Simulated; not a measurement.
# Rh2TbSi2, PBE: a self-consistent calculation at fixed positions

Program: an electronic-structure code (development build), plane waves with its own PAW datasets. The cell matches entry 1537997 of the Crystallography Open Database, at 1.043 times its volume per atom.

## Input

Lengths are in Å, energies in eV and positions fractional. Keys for the starting density, mixing and convergence are left out.

```yaml
crystal:
  lattice:
    - [-2.04721791, 2.04721791, 5.04578107]
    - [2.04721791, -2.04721791, 5.04578107]
    - [2.04721791, 2.04721791, -5.04578107]
  atoms:
    - { symbol: Rh, position: [0.75, 0.25, 0.5] }
    - { symbol: Rh, position: [0.25, 0.75, 0.5] }
    - { symbol: Tb, position: [0.0, 0.0, 0.0] }
    - { symbol: Si, position: [0.377, 0.377, 0.0] }
    - { symbol: Si, position: [0.623, 0.623, 0.0] }
kpoints:
  mp_grid: { grid: [5, 5, 6], shift: [0.0, 0.0, 0.5] }
magnetization:
  spin_polarized: true
scf:
  occupations: { method: fermi_dirac }
hamiltonian:
  pseudopotentials: { kind: paw }
  xc: pbe
basis:
  ecutwfc: 420
```

## Result

- Free energy: -24026.6995 eV per cell, -4805.3399 eV per atom (its zero depends on the PAW datasets)
- Energy extrapolated to zero smearing: -24026.5825 eV per cell
- Valence electrons: 61
- k-points at the start of the run: 45
- Spin: collinear
- Total spin moment of the cell: about 6.0 μB

Electrons near each atom are the smooth valence density's integral over a sphere (radii in Å: Rh 1.40, Tb 1.40, Si 1.40). The spheres may overlap, only waves up to 11 Å⁻¹ are summed, and the values aren't ionic charges. The spin moments are the program's own, from other spheres that don't overlap.

| Atom | Electrons | Spin moment, μB |
|---|---|---|
| Rh 1 | 16.52 | 0.02 |
| Rh 2 | 16.52 | 0.02 |
| Tb 3 | 16.72 | 5.87 |
| Si 4 | 3.80 | 0.00 |
| Si 5 | 3.80 | 0.00 |

Long-wave Fourier components of the smooth valence density, as its integral over the cell times exp(-iG·r), in electrons:

| h k l | d, Å | Re | Im |
|---|---|---|---|
| 1 1 -1 | 5.046 | -13.1 | 0.00 |
| 0 1 0 | 3.794 | 10.9 | 0.00 |
| 0 1 -1 | 3.794 | 10.9 | 0.00 |
| 1 0 0 | 3.794 | 10.9 | 0.00 |
| 1 0 -1 | 3.794 | 10.9 | 0.00 |
| 0 0 1 | 2.895 | -7.70 | 0.00 |
| 1 -1 0 | 2.895 | -7.70 | 0.00 |
| 1 2 -1 | 2.599 | 11.1 | 0.00 |
| 1 2 -2 | 2.599 | 11.1 | 0.00 |
| 2 1 -2 | 2.599 | 11.1 | 0.00 |
| 2 1 -1 | 2.599 | 11.1 | 0.00 |
| 2 2 -2 | 2.523 | 26.7 | 0.00 |
| 0 2 -1 | 2.511 | 27.8 | 0.00 |
| 1 1 0 | 2.511 | 27.8 | 0.00 |

This state isn't known to be the ground state. An open f shell has many self-consistent states, and a run often ends in a higher one.
